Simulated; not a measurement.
# HgAs2O6, PBE with spin-orbit coupling: a self-consistent calculation at fixed positions

Program: an electronic-structure code (development build), plane waves with its own PAW datasets. The cell is strained, with displaced atoms. It was generated, and needn't be a real material.

## Input

Lengths are in Å, energies in eV and positions fractional. Keys for the starting density, mixing and convergence are left out.

```yaml
crystal:
  lattice:
    - [4.961874, -0.005035, 0.004845]
    - [-2.485298, 4.299409, -0.007658]
    - [0.00498, -0.006213, 5.101955]
  atoms:
    - { symbol: Hg, position: [0.975553, 0.024146, 0.959682] }
    - { symbol: As, position: [0.299123, 0.667913, 0.537804] }
    - { symbol: As, position: [0.666114, 0.351443, 0.502009] }
    - { symbol: O, position: [0.360766, 0.996946, 0.33196] }
    - { symbol: O, position: [0.958882, 0.376034, 0.270395] }
    - { symbol: O, position: [0.647075, 0.603826, 0.319588] }
    - { symbol: O, position: [0.052929, 0.674449, 0.698091] }
    - { symbol: O, position: [0.597419, 0.990703, 0.711953] }
    - { symbol: O, position: [0.384113, 0.424675, 0.678223] }
kpoints:
  mp_grid: { grid: [4, 4, 4], shift: [0.0, 0.0, 0.0] }
magnetization:
  noncollinear: true
  spin_orbit: true
scf:
  occupations: { method: fermi_dirac }
hamiltonian:
  pseudopotentials: { kind: paw_fr }
  xc: pbe
basis:
  ecutwfc: 420
```

## Result

- Free energy: -26960.2239 eV per cell, -2995.5804 eV per atom (its zero depends on the PAW datasets)
- Energy extrapolated to zero smearing: -26960.2179 eV per cell
- Valence electrons: 86
- k-points at the start of the run: 36
- Spin: spinor wavefunctions, with every site's spin moment under 0.01 μB

Electrons near each atom are the smooth valence density's integral over a sphere (radii in Å: Hg 1.40, As 1.40, O 0.95). The spheres may overlap, only waves up to 11 Å⁻¹ are summed, and the values aren't ionic charges.

| Atom | Electrons |
|---|---|
| Hg 1 | 18.33 |
| As 2 | 17.61 |
| As 3 | 16.38 |
| O 4 | 5.75 |
| O 5 | 5.66 |
| O 6 | 5.87 |
| O 7 | 6.12 |
| O 8 | 5.78 |
| O 9 | 5.94 |

Long-wave Fourier components of the smooth valence density, as the integral over the cell of the density times exp(-iG·r), in electrons:

| h k l | d, Å | Re | Im |
|---|---|---|---|
| 0 0 1 | 5.102 | -19.6 | 7.30 |
| 1 -1 0 | 4.301 | -3.51 | 0.67 |
| 0 1 0 | 4.297 | -1.86 | 0.66 |
| 1 0 0 | 4.293 | 1.18 | 0.65 |
| 1 -1 1 | 3.293 | 17.8 | 9.20 |
| 0 1 -1 | 3.291 | 29.3 | -7.13 |
| 1 0 1 | 3.286 | 28.9 | 4.41 |
| 1 0 -1 | 3.284 | 19.2 | 3.29 |
| 1 -1 -1 | 3.284 | 28.7 | 6.42 |
| 0 1 1 | 3.283 | 20.5 | -0.29 |
| 0 0 2 | 2.551 | 8.60 | 1.12 |
| 1 -2 0 | 2.483 | 13.1 | 7.74 |
| 2 -1 0 | 2.481 | 15.3 | 9.18 |
| 1 1 0 | 2.479 | 20.5 | 0.16 |

This state isn't known to be the ground state.
